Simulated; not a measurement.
# ZnI3, a composed functional: a self-consistent calculation at fixed positions

Program: an electronic-structure code (development build), plane waves with its own PAW datasets. The system is an isolated atom, molecule or cluster in a periodic box.

## Input

Lengths are in Å, energies in eV and positions fractional. Keys for the starting density, mixing and convergence are left out.

```yaml
crystal:
  lattice:
    - [11.300409, 0.0, 0.0]
    - [0.0, 15.282656, 0.0]
    - [0.0, 0.0, 14.923283]
  atoms:
    - { symbol: Zn, position: [0.497575072, 0.511502577, 0.529038437] }
    - { symbol: I, position: [0.490499909, 0.362688901, 0.603564061] }
    - { symbol: I, position: [0.505778419, 0.514594042, 0.37142293] }
    - { symbol: I, position: [0.509500091, 0.637311099, 0.62857707] }
kpoints:
  mp_grid: { grid: [1, 1, 1], shift: [0, 0, 0] }
magnetization:
  spin_polarized: false
scf:
  occupations: { method: fermi_dirac }
hamiltonian:
  pseudopotentials: { kind: paw }
  xc: { preset: r2scan0, exx: 0.371 }
total_charge: 1
basis:
  ecutwfc: 500
```

## Result

- Free energy: -25900.0236 eV per cell, -6475.0059 eV per atom (its zero depends on the PAW datasets)
- Valence electrons: 62
- k-points at the start of the run: 1
- Spin: not polarised

Electrons near each atom are the smooth valence density's integral over a sphere (radii in Å: Zn 1.40, I 1.40). The spheres may overlap, only waves up to 11 Å⁻¹ are summed, and the values aren't ionic charges.

| Atom | Electrons |
|---|---|
| Zn 1 | 11.42 |
| I 2 | 14.92 |
| I 3 | 14.99 |
| I 4 | 14.96 |

Long-wave Fourier components of the smooth valence density, as its integral over the cell times exp(-iG·r), in electrons:

| h k l | d, Å | Re | Im |
|---|---|---|---|
| 0 1 0 | 15.283 | -49.2 | 2.35 |
| 0 0 1 | 14.923 | -47.0 | 12.0 |
| 1 0 0 | 11.300 | -59.4 | 0.41 |
| 0 1 1 | 10.677 | 37.2 | -4.96 |
| 0 1 -1 | 10.677 | 38.2 | 3.83 |
| 1 1 0 | 9.086 | 45.8 | -2.67 |
| 1 -1 0 | 9.086 | 48.7 | 1.86 |
| 1 0 1 | 9.009 | 45.5 | -11.6 |
| 1 0 -1 | 9.009 | 44.9 | 11.4 |
| 1 1 1 | 7.761 | -35.1 | 4.07 |
| 1 1 -1 | 7.761 | -35.4 | -2.62 |
| 1 -1 1 | 7.761 | -38.2 | 4.71 |
| 1 -1 -1 | 7.761 | -36.5 | -5.50 |
| 0 2 0 | 7.641 | 21.4 | -4.40 |

This state isn't known to be the ground state.
